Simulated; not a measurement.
# Te2AgAs, r2SCAN with spin-orbit coupling: a self-consistent calculation at fixed positions

Program: an electronic-structure code (development build), plane waves with its own PAW datasets. The cell is a known structure type with other elements put in, at an estimated volume. It was generated, and needn't be a real material.

## Input

Lengths are in Å, energies in eV and positions fractional. Keys for the starting density, mixing and convergence are left out.

```yaml
crystal:
  lattice:
    - [4.163914, 0.0, 0.0]
    - [-2.081957, 3.60606, 0.0]
    - [-2.081957, 1.20202, 6.799756]
  atoms:
    - { symbol: Te, position: [0.24998, 0.75002, 0.74994] }
    - { symbol: Te, position: [0.75002, 0.24998, 0.25006] }
    - { symbol: Ag, position: [0.5, 0.5, 0.5] }
    - { symbol: As, position: [0.0, 0.0, 0.0] }
kpoints:
  mp_grid: { grid: [5, 5, 3], shift: [0.5, 0.5, 0.5] }
magnetization:
  noncollinear: true
  spin_orbit: true
scf:
  occupations: { method: cold, width: 0.0657 }
hamiltonian:
  pseudopotentials: { kind: paw_fr }
  xc: r2scan
basis:
  ecutwfc: 500
```

## Result

- Free energy: -26424.6885 eV per cell, -6606.1721 eV per atom (its zero depends on the PAW datasets)
- Energy extrapolated to zero smearing: -26424.6897 eV per cell
- Valence electrons: 66
- k-points at the start of the run: 24
- Spin: spinor wavefunctions, with every site's spin moment under 0.01 μB

Electrons near each atom are the smooth valence density's integral over a sphere (radii in Å: Te 1.40, Ag 1.40, As 1.40). The spheres may overlap, only waves up to 11 Å⁻¹ are summed, and the values aren't ionic charges.

| Atom | Electrons |
|---|---|
| Te 1 | 14.08 |
| Te 2 | 14.08 |
| Ag 3 | 17.99 |
| As 4 | 13.73 |

Long-wave Fourier components of the smooth valence density, as the integral over the cell of the density times exp(-iG·r), in electrons:

| h k l | d, Å | Re | Im |
|---|---|---|---|
| 0 0 1 | 6.800 | -3.76 | 0.00 |
| 0 1 0 | 3.551 | -3.04 | 0.00 |
| 1 0 0 | 3.551 | -3.04 | 0.00 |
| 1 -1 -1 | 3.551 | -3.05 | 0.00 |
| 0 0 2 | 3.400 | 3.71 | 0.00 |
| 0 1 1 | 3.400 | 3.73 | 0.00 |
| 1 0 -1 | 3.400 | 3.73 | 0.00 |
| 1 -1 0 | 3.400 | 3.72 | 0.00 |
| 0 1 -1 | 2.944 | 40.7 | 0.00 |
| 1 0 1 | 2.944 | 40.7 | 0.00 |
| 1 -1 -2 | 2.944 | 40.7 | 0.00 |
| 0 1 2 | 2.702 | -2.37 | 0.00 |
| 1 0 -2 | 2.702 | -2.37 | 0.00 |
| 1 -1 1 | 2.702 | -2.37 | 0.00 |

This state isn't known to be the ground state.
